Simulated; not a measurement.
# F6CrHg, PBE +U: a self-consistent calculation at fixed positions

Program: an electronic-structure code (development build), plane waves with its own PAW datasets. The cell is a crystal's, with a point defect. It was generated, and needn't be a real material.

## Input

Lengths are in Å, energies in eV and positions fractional. Keys for the starting density, mixing and convergence are left out.

```yaml
crystal:
  lattice:
    - [5.102292, -0.034135, 0.000516]
    - [-2.580708, 4.402294, 0.001464]
    - [0.020186, -2.921637, 4.710229]
  atoms:
    - { symbol: F, position: [0.239089, 0.857766, 0.780427] }
    - { symbol: F, position: [0.922824, 0.166951, 0.773472] }
    - { symbol: F, position: [0.605184, 0.562311, 0.794959] }
    - { symbol: F, position: [0.765334, 0.135665, 0.223263] }
    - { symbol: Cr, position: [0.096117, 0.831347, 0.210012], spin: 3, spin_axis: [0.99998, -0.00669, 0.0001] }
    - { symbol: F, position: [0.37778, 0.447117, 0.208007] }
    - { symbol: F, position: [0.987442, 0.978346, 0.993592] }
    - { symbol: Hg, position: [0.503929, 0.03141, 0.503588] }
kpoints:
  mp_grid: { grid: [4, 5, 4], shift: [0.5, 0.0, 0.0] }
magnetization:
  noncollinear: true
  spin_orbit: false
scf:
  occupations: { method: methfessel_paxton, width: 0.1243 }
hamiltonian:
  pseudopotentials: { kind: paw }
  xc: pbe
  hubbard:
    projectors: all-electron-ortho-atomic
    sites: [{ species: Cr, l: d, u: 7.13, j: 0.93 }]
basis:
  ecutwfc: 420
```

## Result

- Free energy: -22024.4985 eV per cell, -2753.0623 eV per atom (its zero depends on the PAW datasets)
- Energy extrapolated to zero smearing: -22024.4996 eV per cell
- Valence electrons: 76
- k-points at the start of the run: 80
- Spin: spinor wavefunctions
- Total spin moment of the cell: about (2.0, 0.0, 0.0) μB

Electrons near each atom are the smooth valence density's integral over a sphere (radii in Å: F 0.96, Cr 1.40, Hg 1.40). The spheres may overlap, only waves up to 11 Å⁻¹ are summed, and the values aren't ionic charges. The spin moments are the program's own, under a smooth weight round each atom that overlaps its neighbours', so an atom can show some of a neighbour's spin and they needn't add up to the total.

| Atom | Electrons | Spin moment (x, y, z), μB |
|---|---|---|
| F 1 | 6.57 | -0.31, 0.00, 0.00 |
| F 2 | 6.63 | -0.12, 0.00, 0.00 |
| F 3 | 6.58 | -0.36, 0.00, 0.00 |
| F 4 | 6.61 | -0.21, 0.00, 0.00 |
| Cr 5 | 13.39 | 3.33, -0.02, 0.00 |
| F 6 | 6.56 | -0.27, 0.00, 0.00 |
| F 7 | 6.55 | -0.61, 0.00, 0.00 |
| Hg 8 | 18.81 | 0.10, 0.00, 0.00 |

Eigenvalues of the Hubbard occupation matrices (spin and orbital together):

- Cr 5 3d: 0.02 0.02 0.04 0.08 0.12 0.19 0.97 0.98 0.99 0.99

Long-wave Fourier components of the smooth valence density, as its integral over the cell times exp(-iG·r), in electrons:

| h k l | d, Å | Re | Im |
|---|---|---|---|
| 0 0 1 | 4.711 | -0.40 | -4.08 |
| 1 -1 0 | 4.233 | -7.09 | -6.28 |
| 1 0 0 | 4.188 | -3.21 | -3.09 |
| 0 1 -1 | 4.187 | -9.94 | 7.22 |
| 1 -1 1 | 3.757 | 17.6 | 1.83 |
| 0 1 0 | 3.727 | 24.4 | 2.25 |
| 1 0 -1 | 3.725 | 25.1 | 2.41 |
| 1 -1 -1 | 2.764 | 20.7 | -0.54 |
| 1 0 1 | 2.752 | 13.3 | -3.71 |
| 0 1 -2 | 2.750 | 11.8 | -2.87 |
| 1 -2 1 | 2.551 | 1.16 | 5.72 |
| 2 -1 0 | 2.551 | -4.33 | -0.42 |
| 1 1 -1 | 2.522 | 0.40 | 2.24 |
| 1 -1 2 | 2.384 | -7.28 | 0.54 |

This state isn't known to be the ground state.
